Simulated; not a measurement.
# O6Ho2H6, r2SCAN: a self-consistent calculation at fixed positions

Program: an electronic-structure code (development build), plane waves with its own PAW datasets. The cell is strained, with displaced atoms. It was generated, and needn't be a real material.

## Input

Lengths are in Å, energies in eV and positions fractional. Keys for the starting density, mixing and convergence are left out.

```yaml
crystal:
  lattice:
    - [6.416052, 0.012109, -0.135624]
    - [-3.197539, 5.327379, -0.056262]
    - [-0.076903, -0.081237, 3.470076]
  atoms:
    - { symbol: O, position: [0.398834, 0.312505, 0.256325] }
    - { symbol: O, position: [0.070461, 0.378402, 0.753312] }
    - { symbol: O, position: [0.697272, 0.073207, 0.244838] }
    - { symbol: O, position: [0.618498, 0.70356, 0.764588] }
    - { symbol: O, position: [0.912774, 0.601198, 0.262574] }
    - { symbol: O, position: [0.308179, 0.92085, 0.739125] }
    - { symbol: Ho, position: [0.332892, 0.662097, 0.262098] }
    - { symbol: Ho, position: [0.670593, 0.333361, 0.756129] }
    - { symbol: H, position: [0.277948, 0.138379, 0.26015] }
    - { symbol: H, position: [0.146257, 0.287142, 0.736614] }
    - { symbol: H, position: [0.861802, 0.149266, 0.234533] }
    - { symbol: H, position: [0.721848, 0.866922, 0.742425] }
    - { symbol: H, position: [0.860787, 0.731392, 0.240164] }
    - { symbol: H, position: [0.121027, 0.839487, 0.754863] }
kpoints:
  mp_grid: { grid: [4, 4, 5], shift: [0.0, 0.5, 0.5] }
magnetization:
  spin_polarized: false
scf:
  occupations: { method: fermi_dirac, width: 0.0524 }
  lower_state_search: standard
hamiltonian:
  pseudopotentials: { kind: paw }
  xc: r2scan
basis:
  ecutwfc: 500
```

## Result

- Free energy: -26173.5578 eV per cell, -1869.5398 eV per atom (its zero depends on the PAW datasets)
- Energy extrapolated to zero smearing: -26173.3831 eV per cell
- Valence electrons: 84
- k-points at the start of the run: 40
- Spin: not polarised

Electrons near each atom are the smooth valence density's integral over a sphere (radii in Å: O 0.95, Ho 1.40, H 0.66). The spheres may overlap, only waves up to 11 Å⁻¹ are summed, and the values aren't ionic charges.

| Atom | Electrons |
|---|---|
| O 1 | 5.90 |
| O 2 | 5.94 |
| O 3 | 5.95 |
| O 4 | 5.96 |
| O 5 | 5.85 |
| O 6 | 5.82 |
| Ho 7 | 18.78 |
| Ho 8 | 18.81 |
| H 9 | 1.09 |
| H 10 | 1.20 |
| H 11 | 1.22 |
| H 12 | 1.29 |
| H 13 | 0.92 |
| H 14 | 0.89 |

Long-wave Fourier components of the smooth valence density, as its integral over the cell times exp(-iG·r), in electrons:

| h k l | d, Å | Re | Im |
|---|---|---|---|
| 1 0 0 | 5.500 | -18.3 | 1.31 |
| 1 -1 0 | 5.488 | -18.9 | 0.83 |
| 0 1 0 | 5.329 | -18.9 | -0.40 |
| 0 0 1 | 3.465 | -0.76 | 0.03 |
| 2 -1 0 | 3.206 | 15.3 | -0.26 |
| 1 1 0 | 3.111 | 15.7 | -0.43 |
| 1 -2 0 | 3.104 | 16.5 | -0.33 |
| 1 0 -1 | 3.016 | 15.8 | 1.30 |
| 0 1 -1 | 2.969 | -15.1 | -2.09 |
| 1 -1 -1 | 2.947 | -14.9 | 0.41 |
| 1 -1 1 | 2.913 | 15.9 | -0.96 |
| 1 0 1 | 2.854 | -15.3 | 2.62 |
| 0 1 1 | 2.845 | 15.3 | -0.24 |
| 2 0 0 | 2.750 | -14.9 | 0.77 |

This state isn't known to be the ground state.
